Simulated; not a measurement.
# Pt3ZnSc3SnB, r2SCAN: a self-consistent calculation at fixed positions

Program: an electronic-structure code (development build), plane waves with its own PAW datasets. The cell is a stack of two films. It was generated, and needn't be a real material.

## Input

Lengths are in Å, energies in eV and positions fractional. Keys for the starting density, mixing and convergence are left out.

```yaml
crystal:
  lattice:
    - [4.16353, -0.038757, -0.060932]
    - [0.038757, -4.303614, 0.032542]
    - [-0.131697, -0.070337, 9.315754]
  atoms:
    - { symbol: Pt, position: [0.397448, 0.96461, 0.084511] }
    - { symbol: Pt, position: [0.904793, 0.46951, 0.092092] }
    - { symbol: Pt, position: [0.397438, 0.500934, 0.285284] }
    - { symbol: Zn, position: [0.890119, 0.008439, 0.270272] }
    - { symbol: Sc, position: [0.33157, 0.901094, 0.504348] }
    - { symbol: Sc, position: [0.326939, 0.42339, 0.804722] }
    - { symbol: Sc, position: [0.833902, 0.884049, 0.794939] }
    - { symbol: Sn, position: [0.827165, 0.395025, 0.513023] }
    - { symbol: B, position: [0.299519, 0.883275, 0.799613] }
kpoints:
  mp_grid: { grid: [4, 4, 2], shift: [0.0, 0.0, 0.0] }
magnetization:
  spin_polarized: false
scf:
  occupations: { method: fermi_dirac }
  lower_state_search: "off"
hamiltonian:
  pseudopotentials: { kind: paw }
  xc: r2scan
basis:
  ecutwfc: 500
```

## Result

- Free energy: -53553.9151 eV per cell, -5950.4350 eV per atom (its zero depends on the PAW datasets)
- Energy extrapolated to zero smearing: -53553.8189 eV per cell
- Valence electrons: 116
- k-points at the start of the run: 20
- Spin: not polarised

Electrons near each atom are the smooth valence density's integral over a sphere (radii in Å: Pt 1.40, Zn 1.40, Sc 1.40, Sn 1.40, B 1.15). The spheres may overlap, only waves up to 11 Å⁻¹ are summed, and the values aren't ionic charges.

| Atom | Electrons |
|---|---|
| Pt 1 | 16.80 |
| Pt 2 | 16.84 |
| Pt 3 | 16.98 |
| Zn 4 | 11.27 |
| Sc 5 | 9.50 |
| Sc 6 | 9.85 |
| Sc 7 | 9.95 |
| Sn 8 | 12.37 |
| B 9 | 3.19 |

Long-wave Fourier components of the smooth valence density, as its integral over the cell times exp(-iG·r), in electrons:

| h k l | d, Å | Re | Im |
|---|---|---|---|
| 0 0 1 | 9.312 | 7.68 | -22.4 |
| 0 0 2 | 4.656 | -6.36 | -8.18 |
| 0 1 0 | 4.303 | -5.37 | 1.47 |
| 1 0 0 | 4.162 | -2.49 | -2.64 |
| 0 1 1 | 3.929 | 0.49 | 6.92 |
| 0 1 -1 | 3.883 | 6.27 | -1.45 |
| 1 0 -1 | 3.841 | 0.49 | -5.16 |
| 1 0 1 | 3.759 | 0.06 | -0.35 |
| 0 1 2 | 3.185 | -0.72 | -4.83 |
| 1 0 -2 | 3.148 | -2.20 | 6.79 |
| 0 1 -2 | 3.136 | 2.19 | -1.18 |
| 0 0 3 | 3.104 | -18.3 | -11.7 |
| 1 0 2 | 3.059 | 5.65 | -0.97 |
| 1 1 0 | 3.020 | 2.37 | -7.74 |

This state isn't known to be the ground state.
